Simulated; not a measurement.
# Pd4As4S4, a composed functional: a self-consistent calculation at fixed positions

Program: an electronic-structure code (development build), plane waves with its own PAW datasets. The cell is a slab in vacuum. It was generated, and needn't be a real material.

## Input

Lengths are in Å, energies in eV and positions fractional. Keys for the starting density, mixing and convergence are left out.

```yaml
crystal:
  lattice:
    - [5.792934, 0.0, 0.0]
    - [0.140726, -5.801852, 0.0]
    - [0.0, 0.0, 18.46793]
  atoms:
    - { symbol: Pd, position: [0.99326, 0.007676, 0.249973] }
    - { symbol: Pd, position: [0.990509, 0.447503, 0.073933] }
    - { symbol: Pd, position: [0.518618, 0.465046, 0.231018] }
    - { symbol: Pd, position: [0.499351, 0.997318, 0.088655] }
    - { symbol: As, position: [0.574689, 0.594588, 0.113146] }
    - { symbol: As, position: [0.330553, 0.846056, 0.271346] }
    - { symbol: As, position: [0.913617, 0.091331, 0.041253] }
    - { symbol: As, position: [0.127016, 0.327286, 0.192392] }
    - { symbol: S, position: [0.357439, 0.390033, 0.054664] }
    - { symbol: S, position: [0.552356, 0.116404, 0.207742] }
    - { symbol: S, position: [0.059682, 0.854337, 0.120351] }
    - { symbol: S, position: [0.922315, 0.595046, 0.275841] }
kpoints:
  mp_grid: { grid: [3, 3, 1], shift: [0.0, 0.5, 0.0] }
magnetization:
  spin_polarized: false
scf:
  occupations: { method: fermi_dirac }
  lower_state_search: "off"
hamiltonian:
  pseudopotentials: { kind: paw }
  xc: { exchange: b88, correlation: lda }
basis:
  ecutwfc: 420
```

## Result

- Free energy: -51470.6417 eV per cell, -4289.2201 eV per atom (its zero depends on the PAW datasets)
- Energy extrapolated to zero smearing: -51470.5302 eV per cell
- Valence electrons: 156
- k-points at the start of the run: 5
- Spin: not polarised

Electrons near each atom are the smooth valence density's integral over a sphere (radii in Å: Pd 1.40, As 1.40, S 1.32). The spheres may overlap, only waves up to 11 Å⁻¹ are summed, and the values aren't ionic charges.

| Atom | Electrons |
|---|---|
| Pd 1 | 17.62 |
| Pd 2 | 17.77 |
| Pd 3 | 17.75 |
| Pd 4 | 17.41 |
| As 5 | 14.54 |
| As 6 | 14.24 |
| As 7 | 14.34 |
| As 8 | 14.24 |
| S 9 | 5.78 |
| S 10 | 5.80 |
| S 11 | 5.47 |
| S 12 | 5.28 |

Long-wave Fourier components of the smooth valence density, as the integral over the cell of the density times exp(-iG·r), in electrons:

| h k l | d, Å | Re | Im |
|---|---|---|---|
| 0 0 1 | 18.468 | 72.2 | -112 |
| 0 0 2 | 9.234 | -31.2 | -69.7 |
| 0 0 3 | 6.156 | -10.4 | -3.07 |
| 0 1 0 | 5.802 | 1.51 | -9.36 |
| 1 0 0 | 5.791 | 3.59 | -6.44 |
| 0 1 1 | 5.535 | -4.53 | -12.7 |
| 0 1 -1 | 5.535 | 0.06 | -13.1 |
| 1 0 1 | 5.526 | -6.95 | 7.24 |
| 1 0 -1 | 5.526 | 13.7 | 3.90 |
| 0 1 2 | 4.913 | -10.9 | 1.57 |
| 0 1 -2 | 4.913 | 12.2 | -16.1 |
| 1 0 2 | 4.906 | 10.0 | 20.6 |
| 1 0 -2 | 4.906 | 3.54 | 11.7 |
| 0 0 4 | 4.617 | 23.3 | -30.8 |

This state isn't known to be the ground state.
